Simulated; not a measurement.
# BeAu, a composed functional: a self-consistent calculation at fixed positions

Program: an electronic-structure code (development build), plane waves with its own PAW datasets. The cell is a known structure type with other elements put in, at an estimated volume. It was generated, and needn't be a real material.

## Input

Lengths are in Å, energies in eV and positions fractional. Keys for the starting density, mixing and convergence are left out.

```yaml
crystal:
  lattice:
    - [2.963858, 0.0, 0.0]
    - [0.0, 2.963858, 0.0]
    - [0.0, 0.0, 2.963858]
  atoms:
    - { symbol: Be, position: [0.0, 0.0, 0.0] }
    - { symbol: Au, position: [0.5, 0.5, 0.5] }
kpoints:
  mp_grid: { grid: [6, 6, 6], shift: [0.5, 0.5, 0.5] }
magnetization:
  spin_polarized: false
scf:
  occupations: { method: cold, width: 0.0251 }
  lower_state_search: "off"
hamiltonian:
  pseudopotentials: { kind: paw }
  xc: { exchange: { b88: 0.86, rpbe: 0.14 }, correlation: pbe }
basis:
  ecutwfc: 420
```

## Result

- Free energy: -13280.2499 eV per cell, -6640.1250 eV per atom (its zero depends on the PAW datasets)
- Energy extrapolated to zero smearing: -13280.2499 eV per cell
- Valence electrons: 21
- k-points at the start of the run: 10
- Spin: not polarised

Electrons near each atom are the smooth valence density's integral over a sphere (radii in Å: Be 1.31, Au 1.40). The spheres may overlap, only waves up to 11 Å⁻¹ are summed, and the values aren't ionic charges.

| Atom | Electrons |
|---|---|
| Be 1 | 1.89 |
| Au 2 | 18.02 |

Long-wave Fourier components of the smooth valence density, as the integral over the cell of the density times exp(-iG·r), in electrons:

| h k l | d, Å | Re | Im |
|---|---|---|---|
| 0 0 1 | 2.964 | -11.1 | 0.00 |
| 0 1 0 | 2.964 | -11.1 | 0.00 |
| 1 0 0 | 2.964 | -11.1 | 0.00 |
| 0 1 1 | 2.096 | 7.61 | 0.00 |
| 0 1 -1 | 2.096 | 7.61 | 0.00 |
| 1 0 1 | 2.096 | 7.61 | 0.00 |
| 1 0 -1 | 2.096 | 7.61 | 0.00 |
| 1 1 0 | 2.096 | 7.61 | 0.00 |
| 1 -1 0 | 2.096 | 7.61 | 0.00 |
| 1 1 1 | 1.711 | -5.26 | 0.00 |
| 1 1 -1 | 1.711 | -5.26 | 0.00 |
| 1 -1 1 | 1.711 | -5.26 | 0.00 |
| 1 -1 -1 | 1.711 | -5.26 | 0.00 |
| 0 0 2 | 1.482 | 3.59 | 0.00 |

This state isn't known to be the ground state.
